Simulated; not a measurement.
# Cd2Ce2, r2SCAN: a self-consistent calculation at fixed positions

Program: an electronic-structure code (development build), plane waves with its own PAW datasets. The cell matches entry 9008810 of the Crystallography Open Database, at 1.050 times its volume per atom.

## Input

Lengths are in Å, energies in eV and positions fractional. Keys for the starting density, mixing and convergence are left out.

```yaml
crystal:
  lattice:
    - [3.92295617, 3.92295617, 0.0]
    - [0.0, 3.92295617, 3.92295617]
    - [3.92295617, 0.0, 3.92295617]
  atoms:
    - { symbol: Cd, position: [0.0, 0.0, 0.0] }
    - { symbol: Cd, position: [0.5, 0.5, 0.5] }
    - { symbol: Ce, position: [0.25, 0.25, 0.25], spin: 1.0 }
    - { symbol: Ce, position: [0.75, 0.75, 0.75], spin: 1.0 }
kpoints:
  mp_grid: { grid: [4, 4, 4], shift: [0.0, 0.0, 0.0] }
magnetization:
  spin_polarized: true
scf:
  occupations: { method: fermi_dirac }
hamiltonian:
  pseudopotentials: { kind: paw }
  xc: r2scan
basis:
  ecutwfc: 500
```

## Result

- Free energy: -29716.9422 eV per cell, -7429.2355 eV per atom (its zero depends on the PAW datasets)
- Energy extrapolated to zero smearing: -29716.8599 eV per cell
- Valence electrons: 64
- k-points at the start of the run: 36 (the crystal's symmetry wasn't imposed)
- Spin: collinear
- Total spin moment of the cell: about 3.2 μB

Electrons near each atom are the smooth valence density's integral over a sphere (radii in Å: Cd 1.40, Ce 1.40). The spheres may overlap, only waves up to 11 Å⁻¹ are summed, and the values aren't ionic charges. The spin moments are the program's own, from other spheres that don't overlap.

| Atom | Electrons | Spin moment, μB |
|---|---|---|
| Cd 1 | 18.78 | 0.04 |
| Cd 2 | 18.78 | 0.04 |
| Ce 3 | 9.28 | 1.26 |
| Ce 4 | 9.28 | 1.26 |

Long-wave Fourier components of the smooth valence density, as its integral over the cell times exp(-iG·r), in electrons:

| h k l | d, Å | Re | Im |
|---|---|---|---|
| 1 0 1 | 3.923 | 18.3 | 0.00 |
| 0 1 1 | 3.923 | 18.3 | 0.00 |
| 1 1 0 | 3.923 | 18.3 | 0.00 |
| 1 1 2 | 2.774 | 33.3 | 0.00 |
| 1 2 1 | 2.774 | 33.3 | 0.00 |
| 1 -1 0 | 2.774 | 33.3 | 0.00 |
| 2 1 1 | 2.774 | 33.3 | 0.00 |
| 0 1 -1 | 2.774 | 33.3 | 0.00 |
| 1 0 -1 | 2.774 | 33.3 | 0.00 |
| 0 0 2 | 2.265 | 16.1 | 0.00 |
| 0 2 0 | 2.265 | 16.0 | 0.00 |
| 2 0 0 | 2.265 | 16.1 | 0.00 |
| 2 2 2 | 2.265 | 16.1 | 0.00 |
| 2 0 2 | 1.962 | 21.0 | 0.00 |

This state isn't known to be the ground state. An open f shell has many self-consistent states, and a run often ends in a higher one.
